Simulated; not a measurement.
# PrO3Ba, r2SCAN: a self-consistent calculation at fixed positions

Program: an electronic-structure code (development build), plane waves with its own PAW datasets. The cell is a known structure type with other elements put in, at an estimated volume. It was generated, and needn't be a real material.

## Input

Lengths are in Å, energies in eV and positions fractional. Keys for the starting density, mixing and convergence are left out.

```yaml
crystal:
  lattice:
    - [4.47528377, 0.0, 0.0]
    - [0.0, 4.47528377, 0.0]
    - [0.0, 0.0, 4.47528377]
  atoms:
    - { symbol: Pr, position: [0.0, 0.0, 0.0], spin: 1.0 }
    - { symbol: O, position: [0.5, 0.0, 0.0] }
    - { symbol: O, position: [0.0, 0.5, 0.0] }
    - { symbol: O, position: [0.0, 0.0, 0.5] }
    - { symbol: Ba, position: [0.5, 0.5, 0.5] }
kpoints:
  mp_grid: { grid: [4, 4, 4], shift: [0.0, 0.0, 0.0] }
magnetization:
  spin_polarized: true
scf:
  occupations: { method: fermi_dirac }
hamiltonian:
  pseudopotentials: { kind: paw }
  xc: r2scan
basis:
  ecutwfc: 500
```

## Result

- Free energy: -14627.4021 eV per cell, -2925.4804 eV per atom (its zero depends on the PAW datasets)
- Energy extrapolated to zero smearing: -14627.4013 eV per cell
- Valence electrons: 41
- k-points at the start of the run: 10
- Spin: collinear
- Total spin moment of the cell: about 1.0 μB

Electrons near each atom are the smooth valence density's integral over a sphere (radii in Å: Pr 1.40, O 0.95, Ba 1.40). The spheres may overlap, only waves up to 11 Å⁻¹ are summed, and the values aren't ionic charges. The spin moments are the program's own, from other spheres that don't overlap.

| Atom | Electrons | Spin moment, μB |
|---|---|---|
| Pr 1 | 10.66 | 1.12 |
| O 2 | 5.66 | -0.08 |
| O 3 | 5.66 | -0.08 |
| O 4 | 5.66 | -0.08 |
| Ba 5 | 7.27 | 0.00 |

Long-wave Fourier components of the smooth valence density, as the integral over the cell of the density times exp(-iG·r), in electrons:

| h k l | d, Å | Re | Im |
|---|---|---|---|
| 0 0 1 | 4.475 | 8.14 | 0.00 |
| 0 1 0 | 4.475 | 8.14 | 0.00 |
| 1 0 0 | 4.475 | 8.14 | 0.00 |
| 0 1 1 | 3.164 | 4.97 | 0.00 |
| 0 1 -1 | 3.164 | 4.97 | 0.00 |
| 1 0 1 | 3.164 | 4.97 | 0.00 |
| 1 0 -1 | 3.164 | 4.97 | 0.00 |
| 1 1 0 | 3.164 | 4.97 | 0.00 |
| 1 -1 0 | 3.164 | 4.97 | 0.00 |
| 1 1 1 | 2.584 | -10.3 | 0.00 |
| 1 1 -1 | 2.584 | -10.3 | 0.00 |
| 1 -1 1 | 2.584 | -10.3 | 0.00 |
| 1 -1 -1 | 2.584 | -10.3 | 0.00 |
| 0 0 2 | 2.238 | 15.3 | 0.00 |

This state isn't known to be the ground state. An open f shell has many self-consistent states, and a run often ends in a higher one.
